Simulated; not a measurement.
# SiFe2V, r2SCAN: a self-consistent calculation at fixed positions

Program: an electronic-structure code (development build), plane waves with its own PAW datasets. The cell matches entry 1539793 of the Crystallography Open Database, at 1.011 times its volume per atom.

## Input

Lengths are in Å, energies in eV and positions fractional. Keys for the starting density, mixing and convergence are left out.

```yaml
crystal:
  lattice:
    - [0.0, 2.825516, 2.825516]
    - [2.825516, 0.0, 2.825516]
    - [2.825516, 2.825516, 0.0]
  atoms:
    - { symbol: Si, position: [0.5, 0.5, 0.5] }
    - { symbol: Fe, position: [0.25, 0.25, 0.25] }
    - { symbol: Fe, position: [0.75, 0.75, 0.75] }
    - { symbol: V, position: [0.0, 0.0, 0.0] }
kpoints:
  mp_grid: { grid: [6, 6, 6], shift: [0.0, 0.0, 0.0] }
magnetization:
  spin_polarized: false
scf:
  occupations: { method: fermi_dirac }
  lower_state_search: "off"
hamiltonian:
  pseudopotentials: { kind: paw }
  xc: r2scan
basis:
  ecutwfc: 500
```

## Result

- Free energy: -12528.9829 eV per cell, -3132.2457 eV per atom (its zero depends on the PAW datasets)
- Energy extrapolated to zero smearing: -12528.8870 eV per cell
- Valence electrons: 49
- k-points at the start of the run: 16
- Spin: not polarised

Electrons near each atom are the smooth valence density's integral over a sphere (radii in Å: Si 1.40, Fe 1.40, V 1.40). The spheres may overlap, only waves up to 11 Å⁻¹ are summed, and the values aren't ionic charges.

| Atom | Electrons |
|---|---|
| Si 1 | 3.94 |
| Fe 2 | 16.34 |
| Fe 3 | 16.34 |
| V 4 | 12.71 |

Long-wave Fourier components of the smooth valence density, as its integral over the cell times exp(-iG·r), in electrons:

| h k l | d, Å | Re | Im |
|---|---|---|---|
| 0 1 0 | 3.263 | 7.50 | 0.00 |
| 1 0 0 | 3.263 | 7.50 | 0.00 |
| 0 0 1 | 3.263 | 7.50 | 0.00 |
| 1 1 1 | 3.263 | 7.50 | 0.00 |
| 0 1 1 | 2.825 | -13.4 | 0.00 |
| 1 0 1 | 2.825 | -13.4 | 0.00 |
| 1 1 0 | 2.825 | -13.4 | 0.00 |
| 0 1 -1 | 1.998 | 22.3 | 0.00 |
| 1 0 -1 | 1.998 | 22.3 | 0.00 |
| 1 1 2 | 1.998 | 22.3 | 0.00 |
| 1 2 1 | 1.998 | 22.3 | 0.00 |
| 1 -1 0 | 1.998 | 22.3 | 0.00 |
| 2 1 1 | 1.998 | 22.3 | 0.00 |
| 0 2 1 | 1.704 | 4.74 | 0.00 |

This state isn't known to be the ground state.
